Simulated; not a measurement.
# Ta2Al2B2, PBE: a self-consistent calculation at fixed positions

Program: an electronic-structure code (development build), plane waves with its own PAW datasets. The cell is a known structure type with other elements put in, then strained and with its atoms displaced. It was generated, and needn't be a real material.

## Input

Lengths are in Å, energies in eV and positions fractional. Keys for the starting density, mixing and convergence are left out.

```yaml
crystal:
  lattice:
    - [3.28112, -0.001454, 0.059665]
    - [1.643718, -6.96047, 0.159785]
    - [-0.057808, 0.057977, -3.128452]
  atoms:
    - { symbol: Ta, position: [0.908322, 0.195902, 0.762536] }
    - { symbol: Ta, position: [0.089112, 0.823982, 0.273546] }
    - { symbol: Al, position: [0.281301, 0.407382, 0.251972] }
    - { symbol: Al, position: [0.709997, 0.597252, 0.744095] }
    - { symbol: B, position: [0.457739, 0.076813, 0.254824] }
    - { symbol: B, position: [0.520917, 0.918586, 0.737491] }
kpoints:
  mp_grid: { grid: [6, 3, 6], shift: [0.0, 0.0, 0.0] }
magnetization:
  spin_polarized: false
scf:
  occupations: { method: fermi_dirac }
  lower_state_search: "off"
hamiltonian:
  pseudopotentials: { kind: paw }
  xc: pbe
basis:
  ecutwfc: 420
```

## Result

- Free energy: -21253.6641 eV per cell, -3542.2774 eV per atom (its zero depends on the PAW datasets)
- Energy extrapolated to zero smearing: -21253.6373 eV per cell
- Valence electrons: 38
- k-points at the start of the run: 56
- Spin: not polarised

Electrons near each atom are the smooth valence density's integral over a sphere (radii in Å: Ta 1.40, Al 1.40, B 1.15). The spheres may overlap, only waves up to 11 Å⁻¹ are summed, and the values aren't ionic charges.

| Atom | Electrons |
|---|---|
| Ta 1 | 11.55 |
| Ta 2 | 11.61 |
| Al 3 | 2.69 |
| Al 4 | 2.65 |
| B 5 | 3.20 |
| B 6 | 3.25 |

Long-wave Fourier components of the smooth valence density, as its integral over the cell times exp(-iG·r), in electrons:

| h k l | d, Å | Re | Im |
|---|---|---|---|
| 0 1 0 | 6.956 | 9.63 | -0.43 |
| 0 2 0 | 3.478 | -8.15 | 1.40 |
| 1 0 0 | 3.192 | 8.70 | -0.14 |
| 1 1 0 | 3.192 | 8.27 | -0.91 |
| 0 0 1 | 3.125 | -0.71 | 0.05 |
| 0 1 -1 | 2.891 | -10.1 | -0.64 |
| 0 1 1 | 2.812 | 9.02 | -2.01 |
| 1 -1 0 | 2.678 | -3.24 | -0.22 |
| 1 2 0 | 2.677 | -3.34 | 0.11 |
| 0 2 -1 | 2.369 | -5.18 | 0.08 |
| 0 3 0 | 2.319 | -8.20 | 1.58 |
| 1 1 -1 | 2.284 | -5.70 | -0.32 |
| 0 2 1 | 2.283 | 4.91 | -1.64 |
| 1 0 -1 | 2.264 | 4.81 | 0.56 |

This state isn't known to be the ground state.
